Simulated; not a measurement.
# Cd6Sc2P6, a composed functional: a self-consistent calculation at fixed positions

Program: an electronic-structure code (development build), plane waves with its own PAW datasets. The cell is a known structure type with other elements put in, at an estimated volume. It was generated, and needn't be a real material.

## Input

Lengths are in Å, energies in eV and positions fractional. Keys for the starting density, mixing and convergence are left out.

```yaml
crystal:
  lattice:
    - [4.228429, 0.0, 0.0]
    - [-2.114214, 3.661928, 0.0]
    - [0.0, 0.0, 20.717814]
  atoms:
    - { symbol: Cd, position: [0.3333, 0.6667, 0.12724] }
    - { symbol: Cd, position: [0.6666, 0.3333, 0.62724] }
    - { symbol: Cd, position: [0.3333, 0.6667, 0.37276] }
    - { symbol: Cd, position: [0.6667, 0.3334, 0.87276] }
    - { symbol: Sc, position: [0.0, 0.0, 0.0] }
    - { symbol: Sc, position: [0.0, 0.0, 0.5] }
    - { symbol: P, position: [0.3333, 0.6667, 0.57775] }
    - { symbol: P, position: [0.6666, 0.3333, 0.07775] }
    - { symbol: P, position: [0.3333, 0.6667, 0.92225] }
    - { symbol: P, position: [0.6667, 0.3334, 0.42225] }
    - { symbol: Cd, position: [0.3333, 0.6667, 0.75] }
    - { symbol: Cd, position: [0.6666, 0.3333, 0.25] }
    - { symbol: P, position: [0.3333, 0.6667, 0.25] }
    - { symbol: P, position: [0.6666, 0.3333, 0.75] }
kpoints:
  mp_grid: { grid: [5, 5, 1], shift: [0.0, 0.0, 0.0] }
magnetization:
  spin_polarized: false
scf:
  occupations: { method: fermi_dirac, width: 0.038 }
  lower_state_search: "off"
hamiltonian:
  pseudopotentials: { kind: paw }
  xc: { exchange: r2scan, correlation: pbesol }
basis:
  ecutwfc: 500
```

## Result

- Free energy: -58527.0488 eV per cell, -4180.5035 eV per atom (its zero depends on the PAW datasets)
- Energy extrapolated to zero smearing: -58527.0487 eV per cell
- Valence electrons: 172
- k-points at the start of the run: 13
- Spin: not polarised

Electrons near each atom are the smooth valence density's integral over a sphere (radii in Å: Cd 1.40, Sc 1.40, P 1.39). The spheres may overlap, only waves up to 11 Å⁻¹ are summed, and the values aren't ionic charges.

| Atom | Electrons |
|---|---|
| Cd 1 | 18.74 |
| Cd 2 | 18.74 |
| Cd 3 | 18.74 |
| Cd 4 | 18.74 |
| Sc 5 | 9.17 |
| Sc 6 | 9.17 |
| P 7 | 4.54 |
| P 8 | 4.54 |
| P 9 | 4.54 |
| P 10 | 4.54 |
| Cd 11 | 18.91 |
| Cd 12 | 18.91 |
| P 13 | 4.83 |
| P 14 | 4.83 |

Long-wave Fourier components of the smooth valence density, as its integral over the cell times exp(-iG·r), in electrons:

| h k l | d, Å | Re | Im |
|---|---|---|---|
| 0 0 2 | 10.359 | -18.9 | 0.00 |
| 0 0 4 | 5.179 | -14.9 | 0.00 |
| 0 1 0 | 3.662 | -38.8 | 0.01 |
| 1 0 0 | 3.662 | -38.8 | -0.01 |
| 1 -1 0 | 3.662 | -38.8 | -0.02 |
| 0 1 1 | 3.606 | 11.5 | 0.00 |
| 0 1 -1 | 3.606 | -11.5 | 0.01 |
| 1 0 1 | 3.606 | -11.5 | 0.00 |
| 1 0 -1 | 3.606 | 11.5 | 0.00 |
| 1 -1 1 | 3.606 | 11.5 | 0.00 |
| 1 -1 -1 | 3.606 | -11.5 | 0.00 |
| 0 0 6 | 3.453 | -24.7 | 0.00 |
| 0 1 2 | 3.453 | 28.8 | -0.01 |
| 0 1 -2 | 3.453 | 28.8 | 0.01 |

This state isn't known to be the ground state.
